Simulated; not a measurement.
# CaTiO3, HSE06: a self-consistent calculation at fixed positions

Program: an electronic-structure code (development build), plane waves with its own PAW datasets. The cell is strained, with displaced atoms. It was generated, and needn't be a real material.

## Input

Lengths are in Å, energies in eV and positions fractional. Keys for the starting density, mixing and convergence are left out.

```yaml
crystal:
  lattice:
    - [3.779057, -0.00956, 0.047543]
    - [-0.00956, 3.914881, 0.057855]
    - [0.047543, 0.057855, 4.001535]
  atoms:
    - { symbol: Ca, position: [0.983317, 0.976236, 0.011055] }
    - { symbol: Ti, position: [0.511765, 0.505561, 0.490062], spin: 1.0 }
    - { symbol: O, position: [0.989893, 0.498807, 0.495882] }
    - { symbol: O, position: [0.481437, 0.005349, 0.492789] }
    - { symbol: O, position: [0.506394, 0.49827, 0.992772] }
kpoints:
  mp_grid: { grid: [3, 3, 3], shift: [0, 0, 0] }
magnetization:
  spin_polarized: true
scf:
  occupations: { method: fermi_dirac, width: 0.0184 }
hamiltonian:
  pseudopotentials: { kind: paw }
  xc: hse06
basis:
  ecutwfc: 420
```

## Result

The hybrid ran on the mesh above. Its free energy and density were then corrected to a 5×5×5 mesh, by adding the change that a PBE run showed between the two meshes.

- Free energy: -6026.5611 eV per cell, -1205.3122 eV per atom (its zero depends on the PAW datasets)
- Valence electrons: 40
- k-points at the start of the run: 14
- Spin: collinear, with every site's spin moment under 0.01 μB

Electrons near each atom are the smooth valence density's integral over a sphere (radii in Å: Ca 1.40, Ti 1.40, O 0.95). The spheres may overlap, only waves up to 11 Å⁻¹ are summed, and the values aren't ionic charges.

| Atom | Electrons |
|---|---|
| Ca 1 | 8.30 |
| Ti 2 | 12.08 |
| O 3 | 5.82 |
| O 4 | 5.76 |
| O 5 | 5.74 |

Long-wave Fourier components of the smooth valence density, as its integral over the cell times exp(-iG·r), in electrons:

| h k l | d, Å | Re | Im |
|---|---|---|---|
| 0 0 1 | 3.999 | -6.96 | -1.16 |
| 0 1 0 | 3.914 | -6.98 | 1.04 |
| 1 0 0 | 3.778 | -6.82 | 1.26 |
| 0 1 1 | 2.839 | 7.67 | 0.46 |
| 1 0 1 | 2.781 | 7.50 | 0.38 |
| 0 1 -1 | 2.757 | 7.35 | 0.90 |
| 1 -1 0 | 2.726 | 7.44 | -1.60 |
| 1 0 -1 | 2.713 | 7.24 | 0.49 |
| 1 1 0 | 2.711 | 7.18 | -0.22 |
| 1 1 1 | 2.284 | 9.47 | 1.93 |
| 1 -1 -1 | 2.255 | 9.41 | 0.81 |
| 1 -1 1 | 2.249 | 9.29 | 0.37 |
| 1 1 -1 | 2.205 | 8.99 | 2.25 |
| 0 0 2 | 2.000 | 17.4 | 0.81 |

This state isn't known to be the ground state. A hybrid can settle in a wrong state on a partly filled d or f shell, so these values are doubtful.
